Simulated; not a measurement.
# Cl12Y4Ho, PBEsol: a self-consistent calculation at fixed positions

Program: an electronic-structure code (development build), plane waves with its own PAW datasets. The cell is a crystal's, with a point defect. It was generated, and needn't be a real material.

## Input

Lengths are in Å, energies in eV and positions fractional. Keys for the starting density, mixing and convergence are left out.

```yaml
crystal:
  lattice:
    - [3.493449, 6.018284, -0.147464]
    - [3.63429, -6.099911, 0.304486]
    - [4.481498, 0.400703, -12.667138]
  atoms:
    - { symbol: Cl, position: [0.213066, 0.212775, 0.376563] }
    - { symbol: Cl, position: [0.206115, 0.201869, 0.877055] }
    - { symbol: Cl, position: [0.816685, 0.800437, 0.116711] }
    - { symbol: Cl, position: [0.796512, 0.800173, 0.625332] }
    - { symbol: "Y", position: [0.179611, 0.838986, 0.999867] }
    - { symbol: "Y", position: [0.157718, 0.83933, 0.502305] }
    - { symbol: "Y", position: [0.835011, 0.162445, 0.999345] }
    - { symbol: "Y", position: [0.82795, 0.15355, 0.489759] }
    - { symbol: Cl, position: [0.411008, 0.038674, 0.126225] }
    - { symbol: Cl, position: [0.402273, 0.056922, 0.620033] }
    - { symbol: Cl, position: [0.949105, 0.588776, 0.385966] }
    - { symbol: Cl, position: [0.957765, 0.591852, 0.87916] }
    - { symbol: Cl, position: [0.580013, 0.934305, 0.382962] }
    - { symbol: Cl, position: [0.604122, 0.948561, 0.87624] }
    - { symbol: Cl, position: [0.047877, 0.393433, 0.120096] }
    - { symbol: Cl, position: [0.053623, 0.433556, 0.611415] }
    - { symbol: Ho, position: [0.36811, 0.609461, 0.284372], spin: 4.0 }
kpoints:
  mp_grid: { grid: [3, 3, 2], shift: [0.5, 0.0, 0.0] }
magnetization:
  spin_polarized: true
scf:
  occupations: { method: fermi_dirac }
hamiltonian:
  pseudopotentials: { kind: paw }
  xc: pbesol
basis:
  ecutwfc: 420
```

## Result

- Free energy: -39151.9711 eV per cell, -2303.0571 eV per atom (its zero depends on the PAW datasets)
- Energy extrapolated to zero smearing: -39151.7996 eV per cell
- Valence electrons: 149
- k-points at the start of the run: 10
- Spin: collinear
- Total spin moment of the cell: about 3.6 μB

Electrons near each atom are the smooth valence density's integral over a sphere (radii in Å: Cl 1.28, Y 1.40, Ho 1.40). The spheres may overlap, only waves up to 11 Å⁻¹ are summed, and the values aren't ionic charges. The spin moments are the program's own, from other spheres that don't overlap.

| Atom | Electrons | Spin moment, μB |
|---|---|---|
| Cl 1 | 6.32 | 0.01 |
| Cl 2 | 6.19 | 0.00 |
| Cl 3 | 6.26 | 0.00 |
| Cl 4 | 6.20 | 0.00 |
| Y 5 | 8.82 | 0.00 |
| Y 6 | 8.89 | 0.04 |
| Y 7 | 8.82 | 0.00 |
| Y 8 | 8.88 | 0.08 |
| Cl 9 | 6.23 | 0.00 |
| Cl 10 | 6.20 | 0.00 |
| Cl 11 | 6.24 | 0.00 |
| Cl 12 | 6.18 | 0.00 |
| Cl 13 | 6.30 | 0.00 |
| Cl 14 | 6.20 | 0.00 |
| Cl 15 | 6.21 | 0.00 |
| Cl 16 | 6.18 | 0.00 |
| Ho 17 | 18.97 | 3.15 |

Long-wave Fourier components of the smooth valence density, as its integral over the cell times exp(-iG·r), in electrons:

| h k l | d, Å | Re | Im |
|---|---|---|---|
| 0 0 1 | 12.737 | -4.92 | -19.8 |
| 0 0 2 | 6.369 | 22.8 | 8.69 |
| 1 -1 0 | 6.046 | -21.4 | 18.2 |
| 0 1 1 | 6.044 | 13.8 | 10.2 |
| 0 1 0 | 6.022 | 13.5 | 12.6 |
| 1 0 1 | 6.006 | -10.4 | 14.9 |
| 1 0 0 | 5.794 | 14.3 | -14.1 |
| 1 -1 1 | 5.621 | 18.1 | -3.14 |
| 1 -1 -1 | 5.316 | -18.5 | -2.26 |
| 1 0 2 | 5.131 | 34.6 | 6.52 |
| 0 1 2 | 5.031 | 26.9 | -15.3 |
| 0 1 -1 | 4.994 | -5.77 | -15.8 |
| 1 0 -1 | 4.758 | 15.2 | -8.35 |
| 1 -1 2 | 4.552 | -25.2 | -14.3 |

This state isn't known to be the ground state. An open f shell has many self-consistent states, and a run often ends in a higher one.
